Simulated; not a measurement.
# PrB6, r2SCAN +U: a self-consistent calculation at fixed positions

Program: an electronic-structure code (development build), plane waves with its own PAW datasets. The cell matches entry 5910067 of the Crystallography Open Database, at 1.014 times its volume per atom.

## Input

Lengths are in Å, energies in eV and positions fractional. Keys for the starting density, mixing and convergence are left out.

```yaml
crystal:
  lattice:
    - [4.14027223, 0.0, 0.0]
    - [0.0, 4.14027223, 0.0]
    - [0.0, 0.0, 4.14027223]
  atoms:
    - { symbol: Pr, position: [0.0, 0.0, 0.0] }
    - { symbol: B, position: [0.5, 0.5, 0.207] }
    - { symbol: B, position: [0.5, 0.5, 0.793] }
    - { symbol: B, position: [0.207, 0.5, 0.5] }
    - { symbol: B, position: [0.793, 0.5, 0.5] }
    - { symbol: B, position: [0.5, 0.207, 0.5] }
    - { symbol: B, position: [0.5, 0.793, 0.5] }
kpoints:
  mp_grid: { grid: [4, 4, 4], shift: [0.5, 0.5, 0.5] }
magnetization:
  spin_polarized: false
scf:
  occupations: { method: fermi_dirac, width: 0.0446 }
hamiltonian:
  pseudopotentials: { kind: paw }
  xc: r2scan
  hubbard:
    projectors: all-electron-ortho-atomic
    sites: [{ species: Pr, l: f, u_eff: 5.13 }]
basis:
  ecutwfc: 500
```

## Result

- Free energy: -7889.3177 eV per cell, -1127.0454 eV per atom (its zero depends on the PAW datasets)
- Energy extrapolated to zero smearing: -7889.3114 eV per cell
- Valence electrons: 31
- k-points at the start of the run: 32 (the crystal's symmetry wasn't imposed)
- Spin: not polarised

Electrons near each atom are the smooth valence density's integral over a sphere (radii in Å: Pr 1.40, B 1.15). The spheres may overlap, only waves up to 11 Å⁻¹ are summed, and the values aren't ionic charges.

| Atom | Electrons |
|---|---|
| Pr 1 | 10.29 |
| B 2 | 3.69 |
| B 3 | 3.69 |
| B 4 | 3.69 |
| B 5 | 3.69 |
| B 6 | 3.69 |
| B 7 | 3.69 |

Eigenvalues of the Hubbard occupation matrices (for one spin):

- Pr 1 4f: 0.01 0.01 0.01 0.02 0.02 0.03 0.99

Long-wave Fourier components of the smooth valence density, as its integral over the cell times exp(-iG·r), in electrons:

| h k l | d, Å | Re | Im |
|---|---|---|---|
| 0 0 1 | 4.140 | 0.84 | 0.00 |
| 0 1 0 | 4.140 | 0.84 | 0.00 |
| 1 0 0 | 4.140 | 0.84 | 0.00 |
| 0 1 1 | 2.928 | 6.59 | 0.00 |
| 0 1 -1 | 2.928 | 6.59 | 0.00 |
| 1 0 1 | 2.928 | 6.59 | 0.00 |
| 1 0 -1 | 2.928 | 6.59 | 0.00 |
| 1 1 0 | 2.928 | 6.60 | 0.00 |
| 1 -1 0 | 2.928 | 6.58 | 0.00 |
| 1 1 1 | 2.390 | 5.27 | 0.00 |
| 1 1 -1 | 2.390 | 5.27 | 0.00 |
| 1 -1 1 | 2.390 | 5.31 | 0.00 |
| 1 -1 -1 | 2.390 | 5.31 | 0.00 |
| 0 0 2 | 2.070 | 4.10 | 0.00 |

This state isn't known to be the ground state.
